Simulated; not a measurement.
# ReBi2Cl6, a composed functional: a self-consistent calculation at fixed positions

Program: an electronic-structure code (development build), plane waves with its own PAW datasets. The cell is a known structure type with other elements put in, at an estimated volume. It was generated, and needn't be a real material.

## Input

Lengths are in Å, energies in eV and positions fractional. Keys for the starting density, mixing and convergence are left out.

```yaml
crystal:
  lattice:
    - [6.805561, 0.0, 0.0]
    - [-3.40278, 5.893794, 0.0]
    - [-3.40278, 1.964598, 5.774058]
  atoms:
    - { symbol: Re, position: [0.5, 0.5, 0.5001] }
    - { symbol: Bi, position: [0.7657, 0.2343, 0.297] }
    - { symbol: Bi, position: [0.2343, 0.7657, 0.703] }
    - { symbol: Cl, position: [0.37217, 0.26833, 0.25641] }
    - { symbol: Cl, position: [0.73167, 0.84743, 0.25641] }
    - { symbol: Cl, position: [0.15257, 0.62783, 0.25641] }
    - { symbol: Cl, position: [0.62783, 0.73167, 0.74359] }
    - { symbol: Cl, position: [0.26833, 0.15257, 0.74359] }
    - { symbol: Cl, position: [0.84743, 0.37217, 0.74359] }
kpoints:
  mp_grid: { grid: [2, 2, 2], shift: [0, 0, 0] }
magnetization:
  spin_polarized: false
scf:
  occupations: { method: fermi_dirac }
hamiltonian:
  pseudopotentials: { kind: paw }
  xc:
    exchange: pbe
    correlation: pbe
    exx: { coeff: 0.274, omega: 0.269 }
basis:
  ecutwfc: 420
```

## Result

The hybrid ran on the mesh above. Its free energy and density were then corrected to a 3×3×3 mesh, by adding the change that a PBE run showed between the two meshes.

- Free energy: -42153.8143 eV per cell, -4683.7571 eV per atom (its zero depends on the PAW datasets)
- Valence electrons: 87
- k-points at the start of the run: 8
- Spin: not polarised

Electrons near each atom are the smooth valence density's integral over a sphere (radii in Å: Re 1.40, Bi 1.40, Cl 1.28). The spheres may overlap, only waves up to 11 Å⁻¹ are summed, and the values aren't ionic charges.

| Atom | Electrons |
|---|---|
| Re 1 | 13.62 |
| Bi 2 | 12.59 |
| Bi 3 | 12.59 |
| Cl 4 | 6.26 |
| Cl 5 | 6.26 |
| Cl 6 | 6.26 |
| Cl 7 | 6.26 |
| Cl 8 | 6.26 |
| Cl 9 | 6.26 |

Long-wave Fourier components of the smooth valence density, as its integral over the cell times exp(-iG·r), in electrons:

| h k l | d, Å | Re | Im |
|---|---|---|---|
| 0 0 1 | 5.774 | -20.9 | 0.01 |
| 0 1 0 | 5.580 | -12.7 | 0.00 |
| 1 0 0 | 5.580 | -12.7 | 0.00 |
| 1 -1 -1 | 5.580 | -12.7 | -0.01 |
| 0 1 1 | 4.873 | -4.34 | -0.01 |
| 1 0 -1 | 4.873 | -4.34 | 0.01 |
| 1 -1 0 | 4.873 | -4.33 | 0.00 |
| 0 1 -1 | 3.490 | 21.5 | 0.01 |
| 1 0 1 | 3.490 | 21.5 | -0.01 |
| 1 -1 -2 | 3.490 | 21.5 | 0.01 |
| 1 1 0 | 3.403 | 16.2 | 0.00 |
| 1 -2 -1 | 3.403 | 16.2 | 0.01 |
| 2 -1 -1 | 3.403 | 16.2 | 0.01 |
| 0 1 2 | 2.987 | 0.33 | 0.01 |

This state isn't known to be the ground state.
